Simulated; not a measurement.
# S3AlCu, r2SCAN: a self-consistent calculation at fixed positions

Program: an electronic-structure code (development build), plane waves with its own PAW datasets. The cell is a known structure type with other elements put in, at an estimated volume, with no exact symmetry. It was generated, and needn't be a real material.

## Input

Lengths are in Å, energies in eV and positions fractional. Keys for the starting density, mixing and convergence are left out.

```yaml
crystal:
  lattice:
    - [5.98290918, 0.0, 0.0]
    - [2.86110993, 5.84800919, 0.0]
    - [-2.89981815, 1.3818927, 4.97701284]
  atoms:
    - { symbol: S, position: [0.3546, 0.2248, 0.9717] }
    - { symbol: Al, position: [0.2087, 0.9368, 0.852] }
    - { symbol: S, position: [0.0112, 0.7636, 0.5628] }
    - { symbol: S, position: [0.2734, 0.7679, 0.2073] }
    - { symbol: Cu, position: [0.2214, 0.429, 0.3612] }
kpoints:
  mp_grid: { grid: [4, 3, 4], shift: [0.5, 0.5, 0.0] }
magnetization:
  spin_polarized: false
scf:
  occupations: { method: gaussian, width: 0.0792 }
  lower_state_search: "off"
hamiltonian:
  pseudopotentials: { kind: paw }
  xc: r2scan
basis:
  ecutwfc: 500
```

## Result

- Free energy: -9886.7175 eV per cell, -1977.3435 eV per atom (its zero depends on the PAW datasets)
- Energy extrapolated to zero smearing: -9886.7093 eV per cell
- Valence electrons: 40
- k-points at the start of the run: 24
- Spin: not polarised

Electrons near each atom are the smooth valence density's integral over a sphere (radii in Å: S 1.32, Al 1.40, Cu 1.40). The spheres may overlap, only waves up to 11 Å⁻¹ are summed, and the values aren't ionic charges.

| Atom | Electrons |
|---|---|
| S 1 | 5.04 |
| Al 2 | 2.27 |
| S 3 | 5.13 |
| S 4 | 5.20 |
| Cu 5 | 17.86 |

Long-wave Fourier components of the smooth valence density, as its integral over the cell times exp(-iG·r), in electrons:

| h k l | d, Å | Re | Im |
|---|---|---|---|
| 0 1 0 | 5.635 | -12.3 | -1.93 |
| 0 0 1 | 4.977 | -8.40 | -13.7 |
| 1 0 -1 | 4.929 | 6.51 | 5.53 |
| 1 1 0 | 4.928 | -7.88 | 18.0 |
| 1 0 0 | 4.516 | 4.27 | -25.3 |
| 1 1 -1 | 4.370 | -4.42 | -14.8 |
| 0 1 1 | 4.353 | 7.97 | 10.0 |
| 0 1 -1 | 3.316 | 12.5 | -11.4 |
| 1 -1 -1 | 3.280 | -14.7 | -9.26 |
| 1 2 0 | 3.223 | 12.7 | -1.10 |
| 1 1 1 | 3.005 | 11.1 | -5.12 |
| 2 1 -1 | 2.990 | -10.3 | -2.53 |
| 1 0 -2 | 2.962 | -13.4 | 2.21 |
| 1 -1 0 | 2.888 | 2.96 | 9.33 |

This state isn't known to be the ground state.
